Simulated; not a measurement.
# P2Li6, PBE: a self-consistent calculation at fixed positions

Program: an electronic-structure code (development build), plane waves with its own PAW datasets. The cell is strained, with displaced atoms. It was generated, and needn't be a real material.

## Input

Lengths are in Å, energies in eV and positions fractional. Keys for the starting density, mixing and convergence are left out.

```yaml
crystal:
  lattice:
    - [2.090239, 3.595649, -0.023626]
    - [-2.162586, 3.637418, 0.027831]
    - [-0.091461, 0.004315, 7.64582]
  atoms:
    - { symbol: P, position: [0.3258, 0.325832, 0.241306] }
    - { symbol: P, position: [0.662332, 0.667037, 0.759135] }
    - { symbol: Li, position: [0.99607, 0.001536, 0.252795] }
    - { symbol: Li, position: [0.022785, 0.987982, 0.751101] }
    - { symbol: Li, position: [0.334053, 0.336097, 0.58934] }
    - { symbol: Li, position: [0.676445, 0.651808, 0.079728] }
    - { symbol: Li, position: [0.358321, 0.319891, 0.925881] }
    - { symbol: Li, position: [0.667532, 0.671217, 0.42367] }
kpoints:
  mp_grid: { grid: [5, 5, 3], shift: [0.5, 0.0, 0.0] }
magnetization:
  spin_polarized: false
scf:
  occupations: { method: fermi_dirac, width: 0.0918 }
  lower_state_search: "off"
hamiltonian:
  pseudopotentials: { kind: paw }
  xc: pbe
basis:
  ecutwfc: 420
```

## Result

- Free energy: -2745.1175 eV per cell, -343.1397 eV per atom (its zero depends on the PAW datasets)
- Energy extrapolated to zero smearing: -2745.1170 eV per cell
- Valence electrons: 28
- k-points at the start of the run: 38
- Spin: not polarised

Electrons near each atom are the smooth valence density's integral over a sphere (radii in Å: P 1.39, Li 1.40). The spheres may overlap, only waves up to 11 Å⁻¹ are summed, and the values aren't ionic charges.

| Atom | Electrons |
|---|---|
| P 1 | 4.51 |
| P 2 | 4.53 |
| Li 3 | 2.98 |
| Li 4 | 2.99 |
| Li 5 | 2.73 |
| Li 6 | 2.83 |
| Li 7 | 2.83 |
| Li 8 | 2.72 |

Long-wave Fourier components of the smooth valence density, as its integral over the cell times exp(-iG·r), in electrons:

| h k l | d, Å | Re | Im |
|---|---|---|---|
| 0 0 1 | 7.644 | 0.58 | 0.10 |
| 0 0 2 | 3.822 | -5.50 | -0.15 |
| 0 1 0 | 3.697 | -2.63 | -0.06 |
| 1 0 0 | 3.634 | -2.82 | -0.10 |
| 1 1 0 | 3.616 | -2.65 | -0.19 |
| 0 1 1 | 3.356 | -1.20 | -0.32 |
| 1 0 -1 | 3.308 | 0.07 | 0.48 |
| 0 1 -1 | 3.301 | 0.67 | -0.25 |
| 1 1 1 | 3.270 | 0.60 | 0.33 |
| 1 1 -1 | 3.268 | -0.61 | -0.20 |
| 1 0 1 | 3.256 | -0.59 | -0.29 |
| 0 1 2 | 2.686 | -4.53 | 0.44 |
| 1 0 -2 | 2.660 | -3.75 | 0.57 |
| 0 1 -2 | 2.630 | -3.78 | -0.50 |

This state isn't known to be the ground state.
